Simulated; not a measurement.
# Yb4Hf4Si4, a composed functional: a self-consistent calculation at fixed positions

Program: an electronic-structure code (development build), plane waves with its own PAW datasets. The cell is a known structure type with other elements put in, at an estimated volume. It was generated, and needn't be a real material.

## Input

Lengths are in Å, energies in eV and positions fractional. Keys for the starting density, mixing and convergence are left out.

```yaml
crystal:
  lattice:
    - [7.156885, 0.0, 0.0]
    - [0.0, 4.160397, 0.0]
    - [0.0, 0.0, 8.215268]
  atoms:
    - { symbol: Yb, position: [0.02392, 0.25, 0.67861] }
    - { symbol: Yb, position: [0.47608, 0.75, 0.17861] }
    - { symbol: Yb, position: [0.52392, 0.25, 0.82139] }
    - { symbol: Yb, position: [0.97608, 0.75, 0.32139] }
    - { symbol: Hf, position: [0.1388, 0.25, 0.0571] }
    - { symbol: Hf, position: [0.3612, 0.75, 0.5571] }
    - { symbol: Hf, position: [0.6388, 0.25, 0.4429] }
    - { symbol: Hf, position: [0.8612, 0.75, 0.9429] }
    - { symbol: Si, position: [0.2741, 0.25, 0.3768] }
    - { symbol: Si, position: [0.2259, 0.75, 0.8768] }
    - { symbol: Si, position: [0.7741, 0.25, 0.1232] }
    - { symbol: Si, position: [0.7259, 0.75, 0.6232] }
kpoints:
  mp_grid: { grid: [3, 4, 3], shift: [0.5, 0.0, 0.0] }
magnetization:
  spin_polarized: false
scf:
  occupations: { method: gaussian, width: 0.135 }
  lower_state_search: "off"
hamiltonian:
  pseudopotentials: { kind: paw }
  xc: { exchange: rpbe, correlation: lda }
basis:
  ecutwfc: 420
```

## Result

- Free energy: -121440.7235 eV per cell, -10120.0603 eV per atom (its zero depends on the PAW datasets)
- Energy extrapolated to zero smearing: -121440.6550 eV per cell
- Valence electrons: 216
- k-points at the start of the run: 12
- Spin: not polarised

Electrons near each atom are the smooth valence density's integral over a sphere (radii in Å: Yb 1.40, Hf 1.40, Si 1.40). The spheres may overlap, only waves up to 11 Å⁻¹ are summed, and the values aren't ionic charges.

| Atom | Electrons |
|---|---|
| Yb 1 | 22.18 |
| Yb 2 | 22.18 |
| Yb 3 | 22.18 |
| Yb 4 | 22.18 |
| Hf 5 | 24.21 |
| Hf 6 | 24.21 |
| Hf 7 | 24.21 |
| Hf 8 | 24.21 |
| Si 9 | 3.71 |
| Si 10 | 3.71 |
| Si 11 | 3.71 |
| Si 12 | 3.71 |

Long-wave Fourier components of the smooth valence density, as its integral over the cell times exp(-iG·r), in electrons:

| h k l | d, Å | Re | Im |
|---|---|---|---|
| 1 0 1 | 5.396 | 20.0 | 0.00 |
| 1 0 -1 | 5.396 | 20.0 | 0.00 |
| 0 0 2 | 4.108 | 14.5 | 0.00 |
| 0 1 1 | 3.712 | 33.5 | 0.00 |
| 0 1 -1 | 3.712 | -33.5 | 0.00 |
| 2 0 0 | 3.578 | 49.2 | 0.00 |
| 1 0 2 | 3.563 | -40.2 | 0.00 |
| 1 0 -2 | 3.563 | 40.2 | 0.00 |
| 1 1 1 | 3.295 | -44.1 | 0.00 |
| 1 1 -1 | 3.295 | -44.1 | 0.00 |
| 1 -1 1 | 3.295 | 44.1 | 0.00 |
| 1 -1 -1 | 3.295 | 44.1 | 0.00 |
| 2 0 1 | 3.281 | -5.74 | 0.00 |
| 2 0 -1 | 3.281 | 5.74 | 0.00 |

This state isn't known to be the ground state.
